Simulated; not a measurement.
# KZn4AsP2, a composed functional: a self-consistent calculation at fixed positions

Program: an electronic-structure code (development build), plane waves with its own PAW datasets. The cell is a crystal's, with a point defect. It was generated, and needn't be a real material.

## Input

Lengths are in Å, energies in eV and positions fractional. Keys for the starting density, mixing and convergence are left out.

```yaml
crystal:
  lattice:
    - [4.095107, 0.035969, -0.09765]
    - [-2.016403, 3.560424, 0.030379]
    - [-0.295816, -2.445597, 11.567531]
  atoms:
    - { symbol: K, position: [0.446791, 0.979268, 0.502165] }
    - { symbol: Zn, position: [0.335713, 0.547463, 0.904339] }
    - { symbol: Zn, position: [0.715248, 0.426993, 0.088361] }
    - { symbol: Zn, position: [0.968261, 0.070538, 0.25984] }
    - { symbol: Zn, position: [0.933977, 0.776043, 0.734732] }
    - { symbol: As, position: [0.209012, 0.497939, 0.716512] }
    - { symbol: P, position: [0.746728, 0.521944, 0.324295] }
    - { symbol: P, position: [0.96886, 0.992039, 0.989708] }
kpoints:
  mp_grid: { grid: [5, 5, 2], shift: [0.5, 0.0, 0.0] }
magnetization:
  spin_polarized: false
scf:
  occupations: { method: gaussian, width: 0.0216 }
  lower_state_search: "off"
hamiltonian:
  pseudopotentials: { kind: paw }
  xc: { exchange: r2scan, correlation: pbesol }
basis:
  ecutwfc: 500
```

## Result

- Free energy: -21262.6064 eV per cell, -2657.8258 eV per atom (its zero depends on the PAW datasets)
- Energy extrapolated to zero smearing: -21262.6064 eV per cell
- Valence electrons: 82
- k-points at the start of the run: 26
- Spin: not polarised

Electrons near each atom are the smooth valence density's integral over a sphere (radii in Å: K 1.40, Zn 1.40, As 1.40, P 1.39). The spheres may overlap, only waves up to 11 Å⁻¹ are summed, and the values aren't ionic charges.

| Atom | Electrons |
|---|---|
| K 1 | 7.87 |
| Zn 2 | 11.45 |
| Zn 3 | 11.01 |
| Zn 4 | 11.23 |
| Zn 5 | 11.77 |
| As 6 | 14.79 |
| P 7 | 4.52 |
| P 8 | 4.58 |

Long-wave Fourier components of the smooth valence density, as its integral over the cell times exp(-iG·r), in electrons:

| h k l | d, Å | Re | Im |
|---|---|---|---|
| 0 0 1 | 11.545 | 8.63 | 10.8 |
| 0 0 2 | 5.772 | -15.9 | -2.29 |
| 0 0 3 | 3.848 | 7.81 | -8.16 |
| 0 1 -1 | 3.562 | 1.51 | 13.3 |
| 1 0 0 | 3.542 | 10.4 | -3.23 |
| 1 0 -1 | 3.537 | -19.6 | 3.51 |
| 1 -1 0 | 3.521 | 6.67 | 5.48 |
| 0 1 0 | 3.497 | -12.6 | 4.78 |
| 1 -1 1 | 3.431 | -2.02 | -2.38 |
| 0 1 -2 | 3.318 | 7.11 | -7.54 |
| 1 -1 -1 | 3.307 | 16.0 | 3.21 |
| 1 0 1 | 3.254 | 19.0 | 4.67 |
| 1 0 -2 | 3.241 | -33.4 | 6.44 |
| 0 1 1 | 3.166 | -29.4 | -17.7 |

This state isn't known to be the ground state.
